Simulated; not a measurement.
# Ru2VGa, PBE: a self-consistent calculation at fixed positions

Program: an electronic-structure code (development build), plane waves with its own PAW datasets. The cell is a known structure type with other elements put in, then strained and with its atoms displaced. It was generated, and needn't be a real material.

## Input

Lengths are in Å, energies in eV and positions fractional. Keys for the starting density, mixing and convergence are left out.

```yaml
crystal:
  lattice:
    - [0.006066, 3.056193, 3.074873]
    - [3.066553, -0.000997, 3.081937]
    - [3.045459, 3.042163, 0.020096]
  atoms:
    - { symbol: Ru, position: [0.262648, 0.2551, 0.22579] }
    - { symbol: Ru, position: [0.721074, 0.774049, 0.745973] }
    - { symbol: V, position: [0.526553, 0.478498, 0.520156] }
    - { symbol: Ga, position: [0.013111, 0.979721, 0.021263] }
kpoints:
  mp_grid: { grid: [5, 5, 5], shift: [0.5, 0.0, 0.5] }
magnetization:
  spin_polarized: false
scf:
  occupations: { method: cold, width: 0.0127 }
  lower_state_search: "off"
hamiltonian:
  pseudopotentials: { kind: paw }
  xc: pbe
basis:
  ecutwfc: 420
```

## Result

- Free energy: -18454.2481 eV per cell, -4613.5620 eV per atom (its zero depends on the PAW datasets)
- Energy extrapolated to zero smearing: -18454.2481 eV per cell
- Valence electrons: 58
- k-points at the start of the run: 63
- Spin: not polarised

Electrons near each atom are the smooth valence density's integral over a sphere (radii in Å: Ru 1.40, V 1.40, Ga 1.40). The spheres may overlap, only waves up to 11 Å⁻¹ are summed, and the values aren't ionic charges.

| Atom | Electrons |
|---|---|
| Ru 1 | 15.29 |
| Ru 2 | 15.28 |
| V 3 | 12.36 |
| Ga 4 | 12.42 |

Long-wave Fourier components of the smooth valence density, as the integral over the cell of the density times exp(-iG·r), in electrons:

| h k l | d, Å | Re | Im |
|---|---|---|---|
| 0 1 0 | 3.541 | 1.94 | -0.12 |
| 1 1 1 | 3.539 | 0.87 | 0.60 |
| 1 0 0 | 3.530 | -2.18 | 0.58 |
| 0 0 1 | 3.509 | 2.01 | -0.01 |
| 1 1 0 | 3.068 | -2.05 | 0.95 |
| 0 1 1 | 3.053 | -1.92 | 0.07 |
| 1 0 1 | 3.050 | -2.38 | -7.20 |
| 1 2 1 | 2.174 | 26.6 | -0.42 |
| 2 1 1 | 2.168 | 26.0 | -1.94 |
| 1 -1 0 | 2.163 | 25.7 | -1.54 |
| 0 1 -1 | 2.158 | 25.7 | 1.15 |
| 1 0 -1 | 2.155 | 26.1 | -0.35 |
| 1 1 2 | 2.152 | 25.8 | -1.57 |
| 2 2 1 | 1.854 | 0.70 | 0.67 |

This state isn't known to be the ground state.
